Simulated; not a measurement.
# Be2Ni2, PBE +U with spin-orbit coupling: a self-consistent calculation at fixed positions

Program: an electronic-structure code (development build), plane waves with its own PAW datasets. The cell is a known structure type with other elements put in, at an estimated volume. It was generated, and needn't be a real material.

## Input

Lengths are in Å, energies in eV and positions fractional. Keys for the starting density, mixing and convergence are left out.

```yaml
crystal:
  lattice:
    - [2.559981, 2.559981, 0.0]
    - [2.559981, -2.559981, 0.0]
    - [0.0, 0.0, 2.559981]
  atoms:
    - { symbol: Be, position: [0.0, 0.0, 0.0] }
    - { symbol: Be, position: [0.5, 0.5, 0.0] }
    - { symbol: Ni, position: [0.0, 0.5, 0.5], spin: 2, spin_axis: [0.0, 0.0, 1.0] }
    - { symbol: Ni, position: [0.5, 0.0, 0.5], spin: -2, spin_axis: [0.0, 0.0, 1.0] }
kpoints:
  mp_grid: { grid: [5, 5, 7], shift: [0.5, 0.5, 0.0] }
magnetization:
  noncollinear: true
  spin_orbit: true
scf:
  occupations: { method: fermi_dirac }
hamiltonian:
  pseudopotentials: { kind: paw_fr }
  xc: pbe
  hubbard:
    projectors: all-electron-ortho-atomic
    sites: [{ species: Ni, l: d, u_eff: 4.87 }]
basis:
  ecutwfc: 420
```

## Result

- Free energy: -11863.5397 eV per cell, -2965.8849 eV per atom (its zero depends on the PAW datasets)
- Energy extrapolated to zero smearing: -11863.5184 eV per cell
- Valence electrons: 40
- k-points at the start of the run: 24
- Spin: spinor wavefunctions, with every site's spin moment under 0.01 μB

Electrons near each atom are the smooth valence density's integral over a sphere (radii in Å: Be 1.31, Ni 1.38). The spheres may overlap, only waves up to 11 Å⁻¹ are summed, and the values aren't ionic charges.

| Atom | Electrons |
|---|---|
| Be 1 | 2.66 |
| Be 2 | 2.66 |
| Ni 3 | 18.39 |
| Ni 4 | 18.39 |

Eigenvalues of the Hubbard occupation matrices (spin and orbital together):

- Ni 3 3d: 0.88 0.88 0.89 0.89 0.94 0.94 0.94 0.94 0.94 0.94
- Ni 4 3d: 0.88 0.88 0.89 0.89 0.94 0.94 0.94 0.94 0.94 0.94

Long-wave Fourier components of the smooth valence density, as its integral over the cell times exp(-iG·r), in electrons:

| h k l | d, Å | Re | Im |
|---|---|---|---|
| 0 0 1 | 2.560 | -24.4 | 0.00 |
| 1 1 0 | 2.560 | -24.4 | 0.00 |
| 1 -1 0 | 2.560 | -24.4 | 0.00 |
| 0 2 0 | 1.810 | 19.1 | 0.00 |
| 1 1 1 | 1.810 | 19.2 | 0.00 |
| 1 1 -1 | 1.810 | 19.2 | 0.00 |
| 1 -1 1 | 1.810 | 19.2 | 0.00 |
| 1 -1 -1 | 1.810 | 19.2 | 0.00 |
| 2 0 0 | 1.810 | 19.1 | 0.00 |
| 0 2 1 | 1.478 | -15.5 | 0.00 |
| 0 2 -1 | 1.478 | -15.5 | 0.00 |
| 2 0 1 | 1.478 | -15.5 | 0.00 |
| 2 0 -1 | 1.478 | -15.5 | 0.00 |
| 0 0 2 | 1.280 | 12.4 | 0.00 |

This state isn't known to be the ground state.
